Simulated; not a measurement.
# NHfClLuO4Bi2, r2SCAN: a self-consistent calculation at fixed positions

Program: an electronic-structure code (development build), plane waves with its own PAW datasets. The cell is a stack of two films. It was generated, and needn't be a real material.

## Input

Lengths are in Å, energies in eV and positions fractional. Keys for the starting density, mixing and convergence are left out.

```yaml
crystal:
  lattice:
    - [3.45372, -0.134474, 0.019307]
    - [-0.15983, 4.218522, -0.001578]
    - [0.060662, -0.004172, 11.4169]
  atoms:
    - { symbol: "N", position: [0.199087, 0.628627, 0.081367] }
    - { symbol: Hf, position: [0.226483, 0.189698, 0.073426] }
    - { symbol: Cl, position: [0.669526, 0.090667, 0.253076] }
    - { symbol: Lu, position: [0.638372, 0.088766, 0.656263] }
    - { symbol: O, position: [0.11809, 0.054121, 0.538518] }
    - { symbol: O, position: [0.679301, 0.592945, 0.541073] }
    - { symbol: O, position: [0.180275, 0.064204, 0.775021] }
    - { symbol: O, position: [0.688269, 0.5922, 0.789369] }
    - { symbol: Bi, position: [0.161465, 0.615062, 0.442657] }
    - { symbol: Bi, position: [0.227193, 0.604249, 0.882368] }
kpoints:
  mp_grid: { grid: [5, 4, 2], shift: [0.0, 0.5, 0.5] }
magnetization:
  spin_polarized: false
scf:
  occupations: { method: cold, width: 0.045 }
  lower_state_search: "off"
hamiltonian:
  pseudopotentials: { kind: paw }
  xc: r2scan
basis:
  ecutwfc: 500
```

## Result

- Free energy: -59044.1415 eV per cell, -5904.4142 eV per atom (its zero depends on the PAW datasets)
- Energy extrapolated to zero smearing: -59044.1418 eV per cell
- Valence electrons: 117
- k-points at the start of the run: 20
- Spin: not polarised

Electrons near each atom are the smooth valence density's integral over a sphere (radii in Å: N 1.02, Hf 1.40, Cl 1.28, Lu 1.40, O 0.95, Bi 1.40). The spheres may overlap, only waves up to 11 Å⁻¹ are summed, and the values aren't ionic charges.

| Atom | Electrons |
|---|---|
| N 1 | 4.98 |
| Hf 2 | 24.27 |
| Cl 3 | 6.25 |
| Lu 4 | 23.07 |
| O 5 | 5.78 |
| O 6 | 5.82 |
| O 7 | 5.74 |
| O 8 | 5.85 |
| Bi 9 | 12.91 |
| Bi 10 | 13.16 |

Long-wave Fourier components of the smooth valence density, as its integral over the cell times exp(-iG·r), in electrons:

| h k l | d, Å | Re | Im |
|---|---|---|---|
| 0 0 1 | 11.416 | 1.41 | 18.9 |
| 0 0 2 | 5.708 | 11.6 | -23.2 |
| 0 1 0 | 4.209 | 11.0 | -14.4 |
| 0 1 -1 | 3.949 | -1.68 | -16.6 |
| 0 1 1 | 3.949 | -8.56 | -4.52 |
| 0 0 3 | 3.805 | -0.48 | -17.4 |
| 1 0 0 | 3.446 | -2.24 | -19.7 |
| 0 1 -2 | 3.388 | 17.1 | 31.6 |
| 0 1 2 | 3.388 | -41.9 | -27.5 |
| 1 0 1 | 3.309 | -9.97 | -37.1 |
| 1 0 -1 | 3.289 | 20.2 | -17.5 |
| 1 0 2 | 2.964 | 19.6 | -14.4 |
| 1 0 -2 | 2.936 | 4.59 | -34.6 |
| 0 0 4 | 2.854 | -10.2 | -12.7 |

This state isn't known to be the ground state.
